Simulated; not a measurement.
# HC, PBE: a self-consistent calculation at fixed positions

Program: an electronic-structure code (development build), plane waves with its own PAW datasets. The system is an isolated atom, molecule or cluster in a periodic box.

## Input

Lengths are in Å, energies in eV and positions fractional. Keys for the starting density, mixing and convergence are left out.

```yaml
crystal:
  lattice:
    - [10.974815, 0.0, 0.0]
    - [0.0, 12.683061, 0.0]
    - [0.0, 0.0, 9.736364]
  atoms:
    - { symbol: H, position: [0.575362, 0.763345, 0.648631] }
    - { symbol: C, position: [0.516325, 0.850595, 0.702995] }
kpoints:
  mp_grid: { grid: [1, 1, 1], shift: [0.0, 0.0, 0.0] }
magnetization:
  spin_polarized: false
scf:
  occupations: { method: cold, width: 0.0106 }
  lower_state_search: "off"
hamiltonian:
  pseudopotentials: { kind: paw }
  xc: pbe
basis:
  ecutwfc: 420
```

## Result

- Free energy: -259.2786 eV per cell, -129.6393 eV per atom (its zero depends on the PAW datasets)
- Energy extrapolated to zero smearing: -259.2765 eV per cell
- Valence electrons: 5
- k-points at the start of the run: 1
- Spin: not polarised

Electrons near each atom are the smooth valence density's integral over a sphere (radii in Å: H 0.66, C 1.06). The spheres may overlap, only waves up to 11 Å⁻¹ are summed, and the values aren't ionic charges.

| Atom | Electrons |
|---|---|
| H 1 | 0.63 |
| C 2 | 3.03 |

Long-wave Fourier components of the smooth valence density, as its integral over the cell times exp(-iG·r), in electrons:

| h k l | d, Å | Re | Im |
|---|---|---|---|
| 0 1 0 | 12.683 | 2.41 | 4.03 |
| 1 0 0 | 10.975 | -4.64 | 0.78 |
| 0 0 1 | 9.736 | -1.62 | 4.37 |
| 1 1 0 | 8.299 | -2.97 | -3.50 |
| 1 -1 0 | 8.299 | -1.58 | 3.96 |
| 0 1 1 | 7.723 | -4.16 | 0.80 |
| 0 1 -1 | 7.723 | 2.85 | -3.52 |
| 1 0 1 | 7.283 | 0.84 | -4.41 |
| 1 0 -1 | 7.283 | 2.13 | 3.73 |
| 0 2 0 | 6.341 | -1.81 | 3.45 |
| 1 1 1 | 6.316 | 3.98 | -1.45 |
| 1 1 -1 | 6.316 | -2.12 | 3.78 |
| 1 -1 1 | 6.316 | -3.15 | -2.79 |
| 1 -1 -1 | 6.316 | 3.76 | 0.15 |

This state isn't known to be the ground state.
